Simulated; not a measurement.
# I2Zn2O8H2, PBE: a self-consistent calculation at fixed positions

Program: an electronic-structure code (development build), plane waves with its own PAW datasets. The cell is a slab in vacuum. It was generated, and needn't be a real material.

## Input

Lengths are in Å, energies in eV and positions fractional. Keys for the starting density, mixing and convergence are left out.

```yaml
crystal:
  lattice:
    - [6.046872, 0.0, 0.0]
    - [1.809981, -7.597171, 0.0]
    - [0.0, 0.0, 18.91662243]
  atoms:
    - { symbol: I, position: [0.555488, 0.578885, 0.55079103] }
    - { symbol: I, position: [0.74434, 0.071304, 0.52201141] }
    - { symbol: Zn, position: [0.149467, 0.352558, 0.53687717] }
    - { symbol: Zn, position: [0.038366, 0.661252, 0.43931935] }
    - { symbol: O, position: [0.25194, 0.587868, 0.52380575] }
    - { symbol: O, position: [0.949594, 0.953107, 0.46178595] }
    - { symbol: O, position: [0.483261, 0.834599, 0.56068065] }
    - { symbol: O, position: [0.821315, 0.283387, 0.52377857] }
    - { symbol: O, position: [0.388474, 0.678393, 0.46812388] }
    - { symbol: O, position: [0.733023, 0.109604, 0.44110991] }
    - { symbol: O, position: [0.301047, 0.067023, 0.53374368] }
    - { symbol: O, position: [0.897155, 0.467084, 0.4752567] }
    - { symbol: H, position: [0.442135, 0.032586, 0.50120931] }
    - { symbol: H, position: [0.756803, 0.481499, 0.47501816] }
kpoints:
  mp_grid: { grid: [3, 3, 1], shift: [0.0, 0.5, 0.0] }
magnetization:
  spin_polarized: false
scf:
  occupations: { method: fermi_dirac }
hamiltonian:
  pseudopotentials: { kind: paw }
  xc: pbe
basis:
  ecutwfc: 420
```

## Result

- Free energy: -26203.4766 eV per cell, -1871.6769 eV per atom (its zero depends on the PAW datasets)
- Energy extrapolated to zero smearing: -26203.3979 eV per cell
- Valence electrons: 108
- k-points at the start of the run: 5
- Spin: not polarised

Electrons near each atom are the smooth valence density's integral over a sphere (radii in Å: I 1.40, Zn 1.40, O 0.95, H 0.66). The spheres may overlap, only waves up to 11 Å⁻¹ are summed, and the values aren't ionic charges.

| Atom | Electrons |
|---|---|
| I 1 | 15.71 |
| I 2 | 17.21 |
| Zn 3 | 11.25 |
| Zn 4 | 11.15 |
| O 5 | 5.76 |
| O 6 | 5.74 |
| O 7 | 5.54 |
| O 8 | 5.79 |
| O 9 | 5.65 |
| O 10 | 6.08 |
| O 11 | 5.63 |
| O 12 | 6.01 |
| H 13 | 0.96 |
| H 14 | 1.55 |

Long-wave Fourier components of the smooth valence density, as its integral over the cell times exp(-iG·r), in electrons:

| h k l | d, Å | Re | Im |
|---|---|---|---|
| 0 0 1 | 18.917 | -103 | 5.27 |
| 0 0 2 | 9.458 | 89.3 | -9.90 |
| 0 1 0 | 7.597 | -8.17 | 2.90 |
| 0 1 1 | 7.050 | 10.5 | -3.73 |
| 0 1 -1 | 7.050 | 4.62 | -0.23 |
| 0 0 3 | 6.306 | -69.4 | 13.5 |
| 0 1 2 | 5.923 | -11.7 | 2.57 |
| 0 1 -2 | 5.923 | -0.14 | -3.65 |
| 1 0 0 | 5.882 | 1.64 | 9.06 |
| 1 0 1 | 5.617 | -0.48 | -18.3 |
| 1 0 -1 | 5.617 | -3.27 | 0.92 |
| 1 1 0 | 5.281 | 10.5 | 4.52 |
| 1 1 1 | 5.087 | -1.38 | -5.11 |
| 1 1 -1 | 5.087 | -18.9 | -3.57 |

This state isn't known to be the ground state.
